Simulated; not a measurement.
# Cl2Mg, r2SCAN: a self-consistent calculation at fixed positions

Program: an electronic-structure code (development build), plane waves with its own PAW datasets. The cell is strained, with displaced atoms. It was generated, and needn't be a real material.

## Input

Lengths are in Å, energies in eV and positions fractional. Keys for the starting density, mixing and convergence are left out.

```yaml
crystal:
  lattice:
    - [3.59122, 0.02342, -0.011691]
    - [-1.775328, 3.19999, 0.028344]
    - [-0.019031, 0.04229, 5.977463]
  atoms:
    - { symbol: Cl, position: [0.339725, 0.672403, 0.229928] }
    - { symbol: Cl, position: [0.724074, 0.335678, 0.760271] }
    - { symbol: Mg, position: [0.019699, 0.013441, 0.998341] }
kpoints:
  mp_grid: { grid: [6, 6, 3], shift: [0.0, 0.5, 0.0] }
magnetization:
  spin_polarized: false
scf:
  occupations: { method: gaussian, width: 0.0133 }
  lower_state_search: "off"
hamiltonian:
  pseudopotentials: { kind: paw }
  xc: r2scan
basis:
  ecutwfc: 500
```

## Result

- Free energy: -4099.8667 eV per cell, -1366.6222 eV per atom (its zero depends on the PAW datasets)
- Energy extrapolated to zero smearing: -4099.8667 eV per cell
- Valence electrons: 24
- k-points at the start of the run: 54
- Spin: not polarised

Electrons near each atom are the smooth valence density's integral over a sphere (radii in Å: Cl 1.28, Mg 1.40). The spheres may overlap, only waves up to 11 Å⁻¹ are summed, and the values aren't ionic charges.

| Atom | Electrons |
|---|---|
| Cl 1 | 6.29 |
| Cl 2 | 6.28 |
| Mg 3 | 8.97 |

Long-wave Fourier components of the smooth valence density, as its integral over the cell times exp(-iG·r), in electrons:

| h k l | d, Å | Re | Im |
|---|---|---|---|
| 0 0 1 | 5.977 | 9.85 | 0.14 |
| 0 1 0 | 3.211 | 3.41 | -0.52 |
| 1 0 0 | 3.152 | 4.49 | -0.35 |
| 1 -1 0 | 3.117 | 2.41 | 0.57 |
| 0 0 2 | 2.989 | 0.23 | -0.27 |
| 0 1 1 | 2.846 | 12.2 | -0.48 |
| 0 1 -1 | 2.812 | 0.92 | -0.33 |
| 1 0 1 | 2.789 | 0.76 | 0.27 |
| 1 0 -1 | 2.787 | 12.2 | -2.20 |
| 1 -1 -1 | 2.778 | 1.69 | 0.75 |
| 1 -1 1 | 2.750 | 11.0 | -0.81 |
| 0 1 2 | 2.203 | 8.67 | -0.30 |
| 0 1 -2 | 2.172 | 7.00 | -0.73 |
| 1 -1 -2 | 2.171 | 7.64 | -0.74 |

This state isn't known to be the ground state.
